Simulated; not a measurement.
# GaO2Cu, a composed functional: a self-consistent calculation at fixed positions

Program: an electronic-structure code (development build), plane waves with its own PAW datasets. The cell is strained, with displaced atoms. It was generated, and needn't be a real material.

## Input

Lengths are in Å, energies in eV and positions fractional. Keys for the starting density, mixing and convergence are left out.

```yaml
crystal:
  lattice:
    - [0.785996, -1.341277, -2.628823]
    - [0.017557, 1.588994, -2.64963]
    - [5.219165, 1.351348, 2.594493]
  atoms:
    - { symbol: Ga, position: [0.49428, 0.524075, 0.507867] }
    - { symbol: O, position: [0.113867, 0.077147, 0.327348] }
    - { symbol: O, position: [0.904334, 0.848464, 0.68232] }
    - { symbol: Cu, position: [0.995516, 0.998396, 0.996399] }
kpoints:
  mp_grid: { grid: [7, 7, 3], shift: [0.0, 0.5, 0.0] }
magnetization:
  spin_polarized: false
scf:
  occupations: { method: fermi_dirac }
  lower_state_search: "off"
hamiltonian:
  pseudopotentials: { kind: paw }
  xc: { exchange: r2scan, correlation: pbe }
basis:
  ecutwfc: 500
```

## Result

- Free energy: -11558.2687 eV per cell, -2889.5672 eV per atom (its zero depends on the PAW datasets)
- Energy extrapolated to zero smearing: -11558.2686 eV per cell
- Valence electrons: 44
- k-points at the start of the run: 74
- Spin: not polarised

Electrons near each atom are the smooth valence density's integral over a sphere (radii in Å: Ga 1.40, O 0.95, Cu 1.40). The spheres may overlap, only waves up to 11 Å⁻¹ are summed, and the values aren't ionic charges.

| Atom | Electrons |
|---|---|
| Ga 1 | 12.64 |
| O 2 | 5.78 |
| O 3 | 5.82 |
| Cu 4 | 18.92 |

Long-wave Fourier components of the smooth valence density, as the integral over the cell of the density times exp(-iG·r), in electrons:

| h k l | d, Å | Re | Im |
|---|---|---|---|
| 0 0 1 | 5.732 | 1.18 | 1.09 |
| 0 0 2 | 2.866 | 17.7 | 0.12 |
| 1 1 -1 | 2.636 | 11.7 | 2.11 |
| 0 1 0 | 2.621 | 11.3 | 2.83 |
| 1 0 0 | 2.593 | 11.6 | -0.28 |
| 1 1 0 | 2.560 | 23.1 | -0.14 |
| 0 1 -1 | 2.530 | 23.4 | -0.45 |
| 1 0 -1 | 2.501 | 22.9 | 0.71 |
| 0 1 1 | 2.260 | 13.6 | -2.45 |
| 1 1 -2 | 2.258 | 13.9 | -1.72 |
| 1 0 1 | 2.245 | 13.7 | 1.09 |
| 1 1 1 | 2.122 | -1.56 | 1.01 |
| 0 1 -2 | 2.095 | -1.47 | -1.89 |
| 1 0 -2 | 2.077 | -1.55 | -1.20 |

This state isn't known to be the ground state.
